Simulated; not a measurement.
# Au2Zn4Cu2, PBE: a self-consistent calculation at fixed positions

Program: an electronic-structure code (development build), plane waves with its own PAW datasets. The cell is strained, with displaced atoms. It was generated, and needn't be a real material.

## Input

Lengths are in Å, energies in eV and positions fractional. Keys for the starting density, mixing and convergence are left out.

```yaml
crystal:
  lattice:
    - [-3.007793, 5.973555, 3.085393]
    - [2.898366, -2.1e-05, 2.976009]
    - [2.98333, 3.017039, -0.084986]
  atoms:
    - { symbol: Au, position: [0.993596, 0.997401, 0.01117] }
    - { symbol: Au, position: [0.495307, 0.496962, 0.997217] }
    - { symbol: Zn, position: [0.133177, 0.372308, 0.234571] }
    - { symbol: Zn, position: [0.620788, 0.873609, 0.258348] }
    - { symbol: Zn, position: [0.370202, 0.146585, 0.752542] }
    - { symbol: Zn, position: [0.875977, 0.619792, 0.733627] }
    - { symbol: Cu, position: [0.253852, 0.759819, 0.51781] }
    - { symbol: Cu, position: [0.740277, 0.252281, 0.507981] }
kpoints:
  mp_grid: { grid: [3, 5, 5], shift: [0.5, 0.0, 0.0] }
magnetization:
  spin_polarized: false
scf:
  occupations: { method: fermi_dirac }
  lower_state_search: "off"
hamiltonian:
  pseudopotentials: { kind: paw }
  xc: pbe
basis:
  ecutwfc: 420
```

## Result

- Free energy: -52825.8289 eV per cell, -6603.2286 eV per atom (its zero depends on the PAW datasets)
- Energy extrapolated to zero smearing: -52825.8007 eV per cell
- Valence electrons: 124
- k-points at the start of the run: 38
- Spin: not polarised

Electrons near each atom are the smooth valence density's integral over a sphere (radii in Å: Au 1.40, Zn 1.40, Cu 1.40). The spheres may overlap, only waves up to 11 Å⁻¹ are summed, and the values aren't ionic charges.

| Atom | Electrons |
|---|---|
| Au 1 | 18.16 |
| Au 2 | 18.18 |
| Zn 3 | 11.61 |
| Zn 4 | 11.65 |
| Zn 5 | 11.67 |
| Zn 6 | 11.59 |
| Cu 7 | 18.72 |
| Cu 8 | 18.68 |

Long-wave Fourier components of the smooth valence density, as its integral over the cell times exp(-iG·r), in electrons:

| h k l | d, Å | Re | Im |
|---|---|---|---|
| 1 0 0 | 6.998 | -1.87 | -0.72 |
| 1 0 1 | 3.656 | 2.29 | -2.23 |
| 0 1 0 | 3.617 | -0.36 | -1.17 |
| 0 1 1 | 3.551 | -0.84 | -3.95 |
| 0 0 1 | 3.546 | -4.86 | 1.83 |
| 2 0 0 | 3.499 | -5.46 | 0.75 |
| 1 1 1 | 3.416 | -4.87 | 3.89 |
| 1 -1 0 | 3.415 | -3.16 | -1.19 |
| 1 1 0 | 3.043 | 19.0 | 1.34 |
| 2 0 1 | 3.002 | 18.6 | -1.36 |
| 1 -1 -1 | 2.966 | 18.7 | 5.47 |
| 1 0 -1 | 2.828 | 0.61 | -1.10 |
| 2 1 1 | 2.742 | 5.12 | 0.17 |
| 2 -1 0 | 2.713 | 1.34 | -2.02 |

This state isn't known to be the ground state.
